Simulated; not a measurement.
# BC2, PBE: a self-consistent calculation at fixed positions

Program: an electronic-structure code (development build), plane waves with its own PAW datasets. The cell is a known structure type with other elements put in, then strained and with its atoms displaced. It was generated, and needn't be a real material.

## Input

Lengths are in Å, energies in eV and positions fractional. Keys for the starting density, mixing and convergence are left out.

```yaml
crystal:
  lattice:
    - [0.000278, 2.106626, 2.106401]
    - [2.106986, -6.9e-05, 2.106749]
    - [2.106672, 2.10666, 0.000244]
  atoms:
    - { symbol: B, position: [0.102029, 0.944366, 0.027175] }
    - { symbol: C, position: [0.291033, 0.209695, 0.245418] }
    - { symbol: C, position: [0.825645, 0.761494, 0.688789] }
kpoints:
  mp_grid: { grid: [7, 7, 7], shift: [0.0, 0.0, 0.0] }
magnetization:
  spin_polarized: false
scf:
  occupations: { method: fermi_dirac }
  lower_state_search: "off"
hamiltonian:
  pseudopotentials: { kind: paw }
  xc: pbe
basis:
  ecutwfc: 420
```

## Result

- Free energy: -650.2118 eV per cell, -216.7373 eV per atom (its zero depends on the PAW datasets)
- Energy extrapolated to zero smearing: -650.1949 eV per cell
- Valence electrons: 11
- k-points at the start of the run: 172
- Spin: not polarised

Electrons near each atom are the smooth valence density's integral over a sphere (radii in Å: B 1.15, C 1.06). The spheres may overlap, only waves up to 11 Å⁻¹ are summed, and the values aren't ionic charges.

| Atom | Electrons |
|---|---|
| B 1 | 3.77 |
| C 2 | 3.92 |
| C 3 | 3.93 |

Long-wave Fourier components of the smooth valence density, as its integral over the cell times exp(-iG·r), in electrons:

| h k l | d, Å | Re | Im |
|---|---|---|---|
| 0 1 0 | 2.433 | 1.38 | 0.38 |
| 1 1 1 | 2.433 | 0.51 | -0.43 |
| 0 0 1 | 2.432 | 0.35 | -0.31 |
| 1 0 0 | 2.432 | 1.05 | -0.69 |
| 0 1 1 | 2.107 | -1.98 | -0.73 |
| 1 0 1 | 2.107 | -2.28 | -0.07 |
| 1 1 0 | 2.107 | -1.95 | 0.55 |
| 1 2 1 | 1.490 | 0.90 | 0.01 |
| 1 -1 0 | 1.490 | 0.85 | -0.50 |
| 1 1 2 | 1.490 | 0.79 | 0.07 |
| 0 1 -1 | 1.490 | 0.84 | -0.04 |
| 2 1 1 | 1.490 | 0.78 | -0.43 |
| 1 0 -1 | 1.489 | 0.72 | -0.46 |
| 0 2 1 | 1.270 | -0.10 | -0.12 |

This state isn't known to be the ground state.
